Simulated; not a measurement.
# SrCd2Ag2, r2SCAN: a self-consistent calculation at fixed positions

Program: an electronic-structure code (development build), plane waves with its own PAW datasets. The cell is a known structure type with other elements put in, at an estimated volume. It was generated, and needn't be a real material.

## Input

Lengths are in Å, energies in eV and positions fractional. Keys for the starting density, mixing and convergence are left out.

```yaml
crystal:
  lattice:
    - [2.269913, 3.9316, 0.0]
    - [-2.269913, 3.9316, 0.0]
    - [0.0, 0.0, 7.540988]
  atoms:
    - { symbol: Sr, position: [0.0, 0.0, 0.0] }
    - { symbol: Cd, position: [0.3333, 0.3334, 0.6308] }
    - { symbol: Cd, position: [0.6667, 0.6666, 0.3692] }
    - { symbol: Ag, position: [0.3333, 0.3334, 0.2508] }
    - { symbol: Ag, position: [0.6667, 0.6666, 0.7492] }
kpoints:
  mp_grid: { grid: [5, 5, 3], shift: [0.0, 0.0, 0.0] }
magnetization:
  spin_polarized: false
scf:
  occupations: { method: gaussian, width: 0.0166 }
  lower_state_search: "off"
hamiltonian:
  pseudopotentials: { kind: paw }
  xc: r2scan
basis:
  ecutwfc: 500
```

## Result

- Free energy: -35299.6340 eV per cell, -7059.9268 eV per atom (its zero depends on the PAW datasets)
- Energy extrapolated to zero smearing: -35299.6336 eV per cell
- Valence electrons: 88
- k-points at the start of the run: 24
- Spin: not polarised

Electrons near each atom are the smooth valence density's integral over a sphere (radii in Å: Sr 1.40, Cd 1.40, Ag 1.40). The spheres may overlap, only waves up to 11 Å⁻¹ are summed, and the values aren't ionic charges.

| Atom | Electrons |
|---|---|
| Sr 1 | 8.00 |
| Cd 2 | 18.74 |
| Cd 3 | 18.74 |
| Ag 4 | 18.14 |
| Ag 5 | 18.14 |

Long-wave Fourier components of the smooth valence density, as its integral over the cell times exp(-iG·r), in electrons:

| h k l | d, Å | Re | Im |
|---|---|---|---|
| 0 0 1 | 7.541 | -17.0 | 0.00 |
| 0 1 0 | 3.932 | -24.5 | 0.00 |
| 1 1 0 | 3.932 | -24.4 | 0.00 |
| 1 0 0 | 3.932 | -24.4 | 0.00 |
| 0 0 2 | 3.771 | -25.5 | 0.00 |
| 0 1 1 | 3.486 | 9.98 | 0.00 |
| 0 1 -1 | 3.486 | 20.8 | 0.00 |
| 1 1 1 | 3.486 | 20.8 | 0.00 |
| 1 1 -1 | 3.486 | 9.97 | 0.00 |
| 1 0 1 | 3.486 | 9.97 | 0.00 |
| 1 0 -1 | 3.486 | 20.8 | 0.00 |
| 0 1 2 | 2.721 | -4.71 | 0.00 |
| 0 1 -2 | 2.721 | 38.2 | 0.00 |
| 1 1 2 | 2.721 | 38.2 | 0.00 |

This state isn't known to be the ground state.
